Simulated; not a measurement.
# Th2Zn4, r2SCAN: a self-consistent calculation at fixed positions

Program: an electronic-structure code (development build), plane waves with its own PAW datasets. The cell is strained, with displaced atoms. It was generated, and needn't be a real material.

## Input

Lengths are in Å, energies in eV and positions fractional. Keys for the starting density, mixing and convergence are left out.

```yaml
crystal:
  lattice:
    - [4.160326, -0.023038, -0.003179]
    - [-2.103271, 3.670873, 4.282725]
    - [2.096959, -3.574103, 4.195139]
  atoms:
    - { symbol: Th, position: [0.008857, 0.947232, 0.02521] }
    - { symbol: Th, position: [0.028836, 0.56328, 0.520699] }
    - { symbol: Zn, position: [0.35518, 0.058091, 0.401606] }
    - { symbol: Zn, position: [0.331584, 0.608451, 0.967367] }
    - { symbol: Zn, position: [0.678753, 0.487827, 0.100661] }
    - { symbol: Zn, position: [0.70132, 0.914272, 0.56439] }
kpoints:
  mp_grid: { grid: [5, 3, 4], shift: [0.5, 0.5, 0.0] }
magnetization:
  spin_polarized: false
scf:
  occupations: { method: fermi_dirac, width: 0.0115 }
  lower_state_search: "off"
hamiltonian:
  pseudopotentials: { kind: paw }
  xc: r2scan
basis:
  ecutwfc: 500
```

## Result

- Free energy: -39791.1176 eV per cell, -6631.8529 eV per atom (its zero depends on the PAW datasets)
- Energy extrapolated to zero smearing: -39791.1164 eV per cell
- Valence electrons: 72
- k-points at the start of the run: 31
- Spin: not polarised

Electrons near each atom are the smooth valence density's integral over a sphere (radii in Å: Th 1.40, Zn 1.40). The spheres may overlap, only waves up to 11 Å⁻¹ are summed, and the values aren't ionic charges.

| Atom | Electrons |
|---|---|
| Th 1 | 8.60 |
| Th 2 | 8.55 |
| Zn 3 | 11.64 |
| Zn 4 | 11.85 |
| Zn 5 | 11.84 |
| Zn 6 | 11.73 |

Long-wave Fourier components of the smooth valence density, as the integral over the cell of the density times exp(-iG·r), in electrons:

| h k l | d, Å | Re | Im |
|---|---|---|---|
| 0 1 0 | 5.560 | 0.42 | 13.7 |
| 0 0 1 | 5.435 | 0.52 | -6.45 |
| 0 1 1 | 4.238 | -24.7 | 3.83 |
| 1 -1 0 | 3.736 | 1.00 | -2.66 |
| 1 0 1 | 3.733 | -1.50 | 0.86 |
| 1 -1 1 | 3.622 | -4.56 | -1.31 |
| 0 1 -1 | 3.610 | -14.0 | 2.47 |
| 1 0 0 | 3.587 | -6.76 | 0.58 |
| 0 2 0 | 2.780 | 24.1 | -5.31 |
| 1 -2 0 | 2.771 | 14.7 | -0.13 |
| 1 1 1 | 2.752 | 17.8 | -5.07 |
| 1 0 2 | 2.736 | 18.8 | -4.54 |
| 1 -1 -1 | 2.724 | 20.4 | 1.03 |
| 0 0 2 | 2.717 | 23.5 | -4.32 |

This state isn't known to be the ground state.
